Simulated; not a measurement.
# NaBr, LDA: a self-consistent calculation at fixed positions

Program: an electronic-structure code (development build), plane waves with its own PAW datasets. The cell is a known structure type with other elements put in, then strained and with its atoms displaced. It was generated, and needn't be a real material.

## Input

Lengths are in Å, energies in eV and positions fractional. Keys for the starting density, mixing and convergence are left out.

```yaml
crystal:
  lattice:
    - [0.028712, 2.836384, 2.814745]
    - [2.759228, 0.096973, 2.746484]
    - [2.940254, 2.949149, -0.084053]
  atoms:
    - { symbol: Na, position: [0.00491, 0.994613, 0.983872] }
    - { symbol: Br, position: [0.476545, 0.508081, 0.502717] }
kpoints:
  mp_grid: { grid: [6, 6, 5], shift: [0.0, 0.0, 0.0] }
magnetization:
  spin_polarized: false
scf:
  occupations: { method: gaussian, width: 0.0561 }
  lower_state_search: "off"
hamiltonian:
  pseudopotentials: { kind: paw }
  xc: lda
basis:
  ecutwfc: 420
```

## Result

- Free energy: -4163.5740 eV per cell, -2081.7870 eV per atom (its zero depends on the PAW datasets)
- Energy extrapolated to zero smearing: -4163.5740 eV per cell
- Valence electrons: 16
- k-points at the start of the run: 92
- Spin: not polarised

Electrons near each atom are the smooth valence density's integral over a sphere (radii in Å: Na 1.40, Br 1.40). The spheres may overlap, only waves up to 11 Å⁻¹ are summed, and the values aren't ionic charges.

| Atom | Electrons |
|---|---|
| Na 1 | 8.36 |
| Br 2 | 6.15 |

Long-wave Fourier components of the smooth valence density, as the integral over the cell of the density times exp(-iG·r), in electrons:

| h k l | d, Å | Re | Im |
|---|---|---|---|
| 0 0 1 | 3.417 | 3.34 | 0.78 |
| 1 1 1 | 3.284 | 3.47 | 0.45 |
| 1 0 0 | 3.242 | 3.57 | -0.71 |
| 0 1 0 | 3.138 | 3.64 | 0.39 |
| 1 0 1 | 2.838 | 9.04 | 0.79 |
| 0 1 1 | 2.826 | 8.98 | 0.70 |
| 1 1 0 | 2.820 | 9.01 | 0.27 |
| 1 1 2 | 2.081 | 6.29 | 1.17 |
| 1 0 -1 | 2.052 | 6.23 | -0.57 |
| 0 1 -1 | 2.003 | 6.08 | -0.38 |
| 2 1 1 | 1.998 | 6.03 | 0.56 |
| 1 2 1 | 1.945 | 5.79 | 0.73 |
| 1 -1 0 | 1.933 | 5.77 | -0.21 |
| 0 1 2 | 1.768 | 4.38 | 1.15 |

This state isn't known to be the ground state.
